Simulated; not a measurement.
# B2V, r2SCAN: a self-consistent calculation at fixed positions

Program: an electronic-structure code (development build), plane waves with its own PAW datasets. The cell is a known structure type with other elements put in, at an estimated volume. It was generated, and needn't be a real material.

## Input

Lengths are in Å, energies in eV and positions fractional. Keys for the starting density, mixing and convergence are left out.

```yaml
crystal:
  lattice:
    - [1.407371, 2.437638, 0.0]
    - [-1.407371, 2.437638, 0.0]
    - [0.0, 0.0, 3.535103]
  atoms:
    - { symbol: B, position: [0.3333, 0.3334, 0.5] }
    - { symbol: B, position: [0.6666, 0.6667, 0.5] }
    - { symbol: V, position: [0.0, 0.0, 0.0] }
kpoints:
  mp_grid: { grid: [7, 7, 5], shift: [0.0, 0.0, 0.5] }
magnetization:
  spin_polarized: false
scf:
  occupations: { method: gaussian, width: 0.0117 }
  lower_state_search: "off"
hamiltonian:
  pseudopotentials: { kind: paw }
  xc: r2scan
basis:
  ecutwfc: 500
```

## Result

- Free energy: -3231.6770 eV per cell, -1077.2257 eV per atom (its zero depends on the PAW datasets)
- Energy extrapolated to zero smearing: -3231.6769 eV per cell
- Valence electrons: 19
- k-points at the start of the run: 48
- Spin: not polarised

Electrons near each atom are the smooth valence density's integral over a sphere (radii in Å: B 1.15, V 1.40). The spheres may overlap, only waves up to 11 Å⁻¹ are summed, and the values aren't ionic charges.

| Atom | Electrons |
|---|---|
| B 1 | 3.74 |
| B 2 | 3.74 |
| V 3 | 12.55 |

Long-wave Fourier components of the smooth valence density, as its integral over the cell times exp(-iG·r), in electrons:

| h k l | d, Å | Re | Im |
|---|---|---|---|
| 0 0 1 | 3.535 | 5.74 | 0.00 |
| 0 1 0 | 2.438 | 5.95 | 0.00 |
| 1 0 0 | 2.438 | 5.95 | 0.00 |
| 1 1 0 | 2.438 | 5.96 | 0.00 |
| 0 1 1 | 2.007 | 6.25 | 0.00 |
| 0 1 -1 | 2.007 | 6.25 | 0.00 |
| 1 0 1 | 2.007 | 6.25 | 0.00 |
| 1 0 -1 | 2.007 | 6.25 | 0.00 |
| 1 1 1 | 2.007 | 6.25 | 0.00 |
| 1 1 -1 | 2.007 | 6.25 | 0.00 |
| 0 0 2 | 1.768 | 5.57 | 0.00 |
| 0 1 2 | 1.431 | 3.37 | 0.00 |
| 0 1 -2 | 1.431 | 3.37 | 0.00 |
| 1 0 2 | 1.431 | 3.37 | 0.00 |

This state isn't known to be the ground state.
